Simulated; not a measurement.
# O8Rh2Co2, a composed functional: a self-consistent calculation at fixed positions

Program: an electronic-structure code (development build), plane waves with its own PAW datasets. The cell is a known structure type with other elements put in, then strained and with its atoms displaced. It was generated, and needn't be a real material.

## Input

Lengths are in Å, energies in eV and positions fractional. Keys for the starting density, mixing and convergence are left out.

```yaml
crystal:
  lattice:
    - [4.391399, 0.009364, 0.008075]
    - [0.011195, 5.262686, 0.001833]
    - [-0.107988, 0.001388, 4.68655]
  atoms:
    - { symbol: O, position: [0.232375, 0.121938, 0.615497] }
    - { symbol: O, position: [0.75525, 0.125358, 0.92658] }
    - { symbol: O, position: [0.759243, 0.870985, 0.390476] }
    - { symbol: O, position: [0.269596, 0.889893, 0.094458] }
    - { symbol: O, position: [0.294993, 0.401048, 0.063957] }
    - { symbol: O, position: [0.722424, 0.413138, 0.438295] }
    - { symbol: O, position: [0.72807, 0.600739, 0.93245] }
    - { symbol: O, position: [0.300374, 0.60397, 0.558576] }
    - { symbol: Rh, position: [0.49987, 0.677292, 0.265103] }
    - { symbol: Rh, position: [0.491586, 0.323922, 0.740799] }
    - { symbol: Co, position: [0.98465, 0.190469, 0.244332] }
    - { symbol: Co, position: [0.982181, 0.802413, 0.748353] }
kpoints:
  mp_grid: { grid: [4, 4, 4], shift: [0.0, 0.0, 0.5] }
magnetization:
  spin_polarized: false
scf:
  occupations: { method: methfessel_paxton, width: 0.0202 }
  lower_state_search: "off"
hamiltonian:
  pseudopotentials: { kind: paw }
  xc: { exchange: { rpbe: 0.46, slater: 0.54 }, correlation: lyp }
basis:
  ecutwfc: 420
```

## Result

- Free energy: -27225.1824 eV per cell, -2268.7652 eV per atom (its zero depends on the PAW datasets)
- Energy extrapolated to zero smearing: -27225.1823 eV per cell
- Valence electrons: 116
- k-points at the start of the run: 32
- Spin: not polarised

Electrons near each atom are the smooth valence density's integral over a sphere (radii in Å: O 0.95, Rh 1.40, Co 1.39). The spheres may overlap, only waves up to 11 Å⁻¹ are summed, and the values aren't ionic charges.

| Atom | Electrons |
|---|---|
| O 1 | 5.84 |
| O 2 | 5.76 |
| O 3 | 5.91 |
| O 4 | 5.79 |
| O 5 | 5.81 |
| O 6 | 5.86 |
| O 7 | 5.79 |
| O 8 | 5.94 |
| Rh 9 | 19.27 |
| Rh 10 | 18.69 |
| Co 11 | 17.38 |
| Co 12 | 17.31 |

Long-wave Fourier components of the smooth valence density, as its integral over the cell times exp(-iG·r), in electrons:

| h k l | d, Å | Re | Im |
|---|---|---|---|
| 0 1 0 | 5.263 | -4.29 | 0.57 |
| 0 0 1 | 4.687 | -0.67 | -0.38 |
| 1 0 0 | 4.390 | -1.92 | 2.69 |
| 0 1 1 | 3.501 | 1.21 | -2.95 |
| 0 1 -1 | 3.499 | 2.99 | -1.13 |
| 1 1 0 | 3.378 | 21.4 | -0.33 |
| 1 -1 0 | 3.364 | 24.0 | 0.82 |
| 1 0 -1 | 3.239 | 0.03 | -0.34 |
| 1 0 1 | 3.171 | 2.74 | 0.74 |
| 1 1 -1 | 2.761 | 37.2 | 3.63 |
| 1 -1 -1 | 2.755 | -41.3 | -2.88 |
| 1 1 1 | 2.720 | -38.1 | -2.53 |
| 1 -1 1 | 2.712 | 36.5 | 2.90 |
| 0 2 0 | 2.631 | -22.8 | -1.08 |

This state isn't known to be the ground state.
